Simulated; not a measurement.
# CsO8AuS2, a composed functional: a self-consistent calculation at fixed positions

Program: an electronic-structure code (development build), plane waves with its own PAW datasets. The cell is a known structure type with other elements put in, at an estimated volume. It was generated, and needn't be a real material.

## Input

Lengths are in Å, energies in eV and positions fractional. Keys for the starting density, mixing and convergence are left out.

```yaml
crystal:
  lattice:
    - [0.0, 5.184925, 0.0]
    - [5.350391, -2.592462, 0.0]
    - [3.26665, 0.0, -6.566225]
  atoms:
    - { symbol: Cs, position: [0.5, 0.0, 0.5] }
    - { symbol: O, position: [0.6757, 0.3514, 0.074] }
    - { symbol: O, position: [0.3243, 0.6486, 0.926] }
    - { symbol: Au, position: [0.0, 0.0, 0.0] }
    - { symbol: O, position: [0.3695, 0.2332, 0.7903] }
    - { symbol: O, position: [0.1363, 0.7668, 0.2097] }
    - { symbol: O, position: [0.6305, 0.7668, 0.2097] }
    - { symbol: O, position: [0.8637, 0.2332, 0.7903] }
    - { symbol: S, position: [0.6995, 0.399, 0.8421] }
    - { symbol: S, position: [0.3005, 0.601, 0.1579] }
    - { symbol: O, position: [0.8538, 0.7076, 0.67] }
    - { symbol: O, position: [0.1462, 0.2924, 0.33] }
kpoints:
  mp_grid: { grid: [4, 4, 3], shift: [0.0, 0.5, 0.0] }
magnetization:
  spin_polarized: false
scf:
  occupations: { method: fermi_dirac }
  lower_state_search: "off"
hamiltonian:
  pseudopotentials: { kind: paw }
  xc: { exchange: { pbe: 0.21, b88: 0.79 }, correlation: lda }
basis:
  ecutwfc: 420
```

## Result

- Free energy: -25470.7869 eV per cell, -2122.5656 eV per atom (its zero depends on the PAW datasets)
- Energy extrapolated to zero smearing: -25470.7867 eV per cell
- Valence electrons: 88
- k-points at the start of the run: 16
- Spin: not polarised

Electrons near each atom are the smooth valence density's integral over a sphere (radii in Å: Cs 1.40, O 0.95, Au 1.40, S 1.32). The spheres may overlap, only waves up to 11 Å⁻¹ are summed, and the values aren't ionic charges.

| Atom | Electrons |
|---|---|
| Cs 1 | 6.75 |
| O 2 | 5.71 |
| O 3 | 5.71 |
| Au 4 | 18.17 |
| O 5 | 5.73 |
| O 6 | 5.73 |
| O 7 | 5.73 |
| O 8 | 5.73 |
| S 9 | 7.50 |
| S 10 | 7.50 |
| O 11 | 5.74 |
| O 12 | 5.74 |

Long-wave Fourier components of the smooth valence density, as the integral over the cell of the density times exp(-iG·r), in electrons:

| h k l | d, Å | Re | Im |
|---|---|---|---|
| 0 0 1 | 6.566 | 25.3 | 0.00 |
| 0 1 1 | 5.100 | 13.9 | 0.00 |
| 0 1 0 | 4.790 | 7.59 | 0.00 |
| 1 0 0 | 4.560 | 8.55 | 0.00 |
| 1 -1 0 | 4.560 | 8.55 | 0.00 |
| 1 0 1 | 4.184 | 2.07 | 0.00 |
| 1 -1 -1 | 4.184 | 2.07 | 0.00 |
| 0 1 2 | 3.542 | 28.9 | 0.00 |
| 1 0 -1 | 3.421 | 16.3 | 0.00 |
| 1 -1 1 | 3.421 | 16.3 | 0.00 |
| 0 0 2 | 3.283 | -1.76 | 0.00 |
| 0 1 -1 | 3.243 | -5.70 | 0.00 |
| 1 0 2 | 2.981 | 12.4 | 0.00 |
| 1 -1 -2 | 2.981 | 12.4 | 0.00 |

This state isn't known to be the ground state.
